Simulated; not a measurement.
# NbF5Rb2, PBE: a self-consistent calculation at fixed positions

Program: an electronic-structure code (development build), plane waves with its own PAW datasets. The cell is a crystal's, with a point defect. It was generated, and needn't be a real material.

## Input

Lengths are in Å, energies in eV and positions fractional. Keys for the starting density, mixing and convergence are left out.

```yaml
crystal:
  lattice:
    - [3.106226, 5.391822, 0.005769]
    - [-3.117454, 5.398304, 0.005703]
    - [5.2e-05, 0.005237, 4.940514]
  atoms:
    - { symbol: Nb, position: [0.011361, 0.979456, 0.998865] }
    - { symbol: F, position: [0.143008, 0.162358, 0.189497] }
    - { symbol: F, position: [0.69446, 0.153532, 0.200004] }
    - { symbol: F, position: [0.850927, 0.289195, 0.77937] }
    - { symbol: F, position: [0.306631, 0.852172, 0.793711] }
    - { symbol: F, position: [0.836733, 0.861095, 0.815847] }
    - { symbol: Rb, position: [0.318284, 0.321865, 0.658678] }
    - { symbol: Rb, position: [0.660961, 0.669303, 0.33357] }
kpoints:
  mp_grid: { grid: [4, 4, 4], shift: [0.0, 0.0, 0.0] }
magnetization:
  spin_polarized: false
scf:
  occupations: { method: fermi_dirac }
  lower_state_search: "off"
hamiltonian:
  pseudopotentials: { kind: paw }
  xc: pbe
total_charge: -1
basis:
  ecutwfc: 420
```

## Result

- Free energy: -15127.9948 eV per cell, -1890.9994 eV per atom (its zero depends on the PAW datasets)
- Energy extrapolated to zero smearing: -15127.8602 eV per cell
- Valence electrons: 67
- k-points at the start of the run: 36
- Spin: not polarised

Electrons near each atom are the smooth valence density's integral over a sphere (radii in Å: Nb 1.40, F 0.96, Rb 1.40). The spheres may overlap, only waves up to 11 Å⁻¹ are summed, and the values aren't ionic charges.

| Atom | Electrons |
|---|---|
| Nb 1 | 12.29 |
| F 2 | 6.76 |
| F 3 | 6.75 |
| F 4 | 6.75 |
| F 5 | 6.78 |
| F 6 | 6.80 |
| Rb 7 | 7.48 |
| Rb 8 | 7.48 |

Long-wave Fourier components of the smooth valence density, as its integral over the cell times exp(-iG·r), in electrons:

| h k l | d, Å | Re | Im |
|---|---|---|---|
| 0 1 0 | 5.396 | 17.5 | -5.78 |
| 1 1 0 | 5.395 | 10.0 | -5.10 |
| 1 0 0 | 5.386 | 10.8 | 4.44 |
| 0 0 1 | 4.941 | 13.0 | 5.92 |
| 1 1 1 | 3.647 | 8.74 | 3.15 |
| 0 1 1 | 3.646 | 10.3 | -0.33 |
| 1 0 1 | 3.643 | 17.0 | 4.47 |
| 0 1 -1 | 3.642 | 19.2 | 0.18 |
| 1 1 -1 | 3.640 | 15.4 | -2.96 |
| 1 0 -1 | 3.639 | 8.05 | -2.16 |
| 1 2 0 | 3.117 | 10.8 | 0.45 |
| 1 -1 0 | 3.112 | 10.5 | 2.39 |
| 2 1 0 | 3.111 | -0.36 | 1.27 |
| 0 2 0 | 2.698 | -9.55 | 4.25 |

This state isn't known to be the ground state.
